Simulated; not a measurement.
# Pr4Cu2Zn10, PBE: a self-consistent calculation at fixed positions

Program: an electronic-structure code (development build), plane waves with its own PAW datasets. The cell is a known structure type with other elements put in, then strained and with its atoms displaced. It was generated, and needn't be a real material.

## Input

Lengths are in Å, energies in eV and positions fractional. Keys for the starting density, mixing and convergence are left out.

```yaml
crystal:
  lattice:
    - [4.286305, 0.106995, 0.184322]
    - [1.94516, -8.129008, 0.209847]
    - [-0.37373, 0.12895, -8.806671]
  atoms:
    - { symbol: Pr, position: [0.802944, 0.404123, 0.7608] }
    - { symbol: Pr, position: [0.212818, 0.592292, 0.249791] }
    - { symbol: Pr, position: [0.005414, 0.001878, 0.999576] }
    - { symbol: Pr, position: [0.987745, 0.007534, 0.498642] }
    - { symbol: Cu, position: [0.436831, 0.121216, 0.744814] }
    - { symbol: Cu, position: [0.561164, 0.885032, 0.241002] }
    - { symbol: Zn, position: [0.205985, 0.637076, 0.895973] }
    - { symbol: Zn, position: [0.813666, 0.36797, 0.393369] }
    - { symbol: Zn, position: [0.814311, 0.375151, 0.1112] }
    - { symbol: Zn, position: [0.191881, 0.625256, 0.606397] }
    - { symbol: Zn, position: [0.337877, 0.299057, 0.986399] }
    - { symbol: Zn, position: [0.661469, 0.692799, 0.482444] }
    - { symbol: Zn, position: [0.646039, 0.679782, 0.009245] }
    - { symbol: Zn, position: [0.330503, 0.324742, 0.512799] }
    - { symbol: Zn, position: [0.589002, 0.79721, 0.754005] }
    - { symbol: Zn, position: [0.397573, 0.197787, 0.249872] }
kpoints:
  mp_grid: { grid: [4, 3, 2], shift: [0.5, 0.0, 0.5] }
magnetization:
  spin_polarized: false
scf:
  occupations: { method: fermi_dirac }
  lower_state_search: "off"
hamiltonian:
  pseudopotentials: { kind: paw }
  xc: pbe
basis:
  ecutwfc: 420
```

## Result

- Free energy: -74180.2071 eV per cell, -4636.2629 eV per atom (its zero depends on the PAW datasets)
- Energy extrapolated to zero smearing: -74179.2834 eV per cell
- Valence electrons: 210
- k-points at the start of the run: 12
- Spin: not polarised

Electrons near each atom are the smooth valence density's integral over a sphere (radii in Å: Pr 1.40, Cu 1.40, Zn 1.40). The spheres may overlap, only waves up to 11 Å⁻¹ are summed, and the values aren't ionic charges.

| Atom | Electrons |
|---|---|
| Pr 1 | 10.48 |
| Pr 2 | 10.50 |
| Pr 3 | 10.36 |
| Pr 4 | 10.33 |
| Cu 5 | 18.47 |
| Cu 6 | 18.46 |
| Zn 7 | 11.61 |
| Zn 8 | 11.52 |
| Zn 9 | 11.52 |
| Zn 10 | 11.51 |
| Zn 11 | 11.50 |
| Zn 12 | 11.46 |
| Zn 13 | 11.67 |
| Zn 14 | 11.55 |
| Zn 15 | 11.33 |
| Zn 16 | 11.35 |

Long-wave Fourier components of the smooth valence density, as its integral over the cell times exp(-iG·r), in electrons:

| h k l | d, Å | Re | Im |
|---|---|---|---|
| 0 0 1 | 8.779 | 1.48 | -0.53 |
| 0 1 0 | 8.172 | -10.9 | -1.10 |
| 0 1 -1 | 6.080 | 2.50 | 1.47 |
| 0 1 1 | 5.888 | -0.78 | 1.00 |
| 0 0 2 | 4.390 | -4.73 | -0.23 |
| 1 0 0 | 4.184 | -33.2 | -2.13 |
| 0 2 0 | 4.086 | -20.8 | -1.79 |
| 1 1 0 | 4.081 | -30.7 | -2.64 |
| 0 1 -2 | 3.920 | -21.7 | 2.48 |
| 1 0 -1 | 3.895 | -14.1 | 0.22 |
| 1 1 -1 | 3.836 | 9.90 | -4.84 |
| 0 1 2 | 3.816 | -22.6 | -1.09 |
| 0 2 -1 | 3.751 | -29.6 | 1.41 |
| 1 0 1 | 3.670 | 10.1 | -1.06 |

This state isn't known to be the ground state.
